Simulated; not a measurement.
# BiMoF2O8, r2SCAN with spin-orbit coupling: a self-consistent calculation at fixed positions

Program: an electronic-structure code (development build), plane waves with its own PAW datasets. The cell is a known structure type with other elements put in, at an estimated volume. It was generated, and needn't be a real material.

## Input

Lengths are in Å, energies in eV and positions fractional. Keys for the starting density, mixing and convergence are left out.

```yaml
crystal:
  lattice:
    - [3.983618, 2.559539, 0.0]
    - [3.983618, -2.559539, 0.0]
    - [0.631712, 0.0, -7.557608]
  atoms:
    - { symbol: Bi, position: [0.0, 0.0, 0.0] }
    - { symbol: Mo, position: [0.0, 0.0, 0.5] }
    - { symbol: F, position: [0.6294, 0.6294, 0.7101] }
    - { symbol: F, position: [0.3706, 0.3706, 0.2899] }
    - { symbol: O, position: [0.2852, 0.7632, 0.6877] }
    - { symbol: O, position: [0.2368, 0.7148, 0.3123] }
    - { symbol: O, position: [0.7148, 0.2368, 0.3123] }
    - { symbol: O, position: [0.7632, 0.2852, 0.6877] }
    - { symbol: O, position: [0.7652, 0.7652, 0.5608] }
    - { symbol: O, position: [0.2348, 0.2348, 0.4392] }
    - { symbol: O, position: [0.6862, 0.6862, 0.8878] }
    - { symbol: O, position: [0.3138, 0.3138, 0.1122] }
kpoints:
  mp_grid: { grid: [4, 4, 3], shift: [0.0, 0.0, 0.5] }
magnetization:
  noncollinear: true
  spin_orbit: true
scf:
  occupations: { method: fermi_dirac }
hamiltonian:
  pseudopotentials: { kind: paw_fr }
  xc: r2scan
basis:
  ecutwfc: 500
```

## Result

- Free energy: -23465.7632 eV per cell, -1955.4803 eV per atom (its zero depends on the PAW datasets)
- Energy extrapolated to zero smearing: -23465.6671 eV per cell
- Valence electrons: 91
- k-points at the start of the run: 17
- Spin: spinor wavefunctions, with every site's spin moment under 0.01 μB

Electrons near each atom are the smooth valence density's integral over a sphere (radii in Å: Bi 1.40, Mo 1.40, F 0.96, O 0.95). The spheres may overlap, only waves up to 11 Å⁻¹ are summed, and the values aren't ionic charges.

| Atom | Electrons |
|---|---|
| Bi 1 | 12.37 |
| Mo 2 | 13.48 |
| F 3 | 6.99 |
| F 4 | 6.99 |
| O 5 | 5.68 |
| O 6 | 5.68 |
| O 7 | 5.68 |
| O 8 | 5.68 |
| O 9 | 5.70 |
| O 10 | 5.70 |
| O 11 | 5.54 |
| O 12 | 5.54 |

Long-wave Fourier components of the smooth valence density, as its integral over the cell times exp(-iG·r), in electrons:

| h k l | d, Å | Re | Im |
|---|---|---|---|
| 0 0 1 | 7.558 | -13.2 | 0.00 |
| 0 1 0 | 4.302 | 7.86 | 0.00 |
| 1 0 0 | 4.302 | 7.86 | 0.00 |
| 1 1 0 | 3.970 | 20.9 | 0.00 |
| 0 1 1 | 3.814 | -18.5 | 0.00 |
| 1 0 1 | 3.814 | -18.5 | 0.00 |
| 0 0 2 | 3.779 | 3.60 | 0.00 |
| 0 1 -1 | 3.668 | 16.2 | 0.00 |
| 1 0 -1 | 3.668 | 16.2 | 0.00 |
| 1 1 1 | 3.642 | 16.8 | 0.00 |
| 1 1 -1 | 3.400 | -21.6 | 0.00 |
| 0 1 2 | 2.905 | 23.0 | 0.00 |
| 1 0 2 | 2.905 | 23.0 | 0.00 |
| 1 1 2 | 2.858 | -4.56 | 0.00 |

A later search on this cell and these settings reached a state 2.1 meV per atom lower, so the state above isn't the ground state.
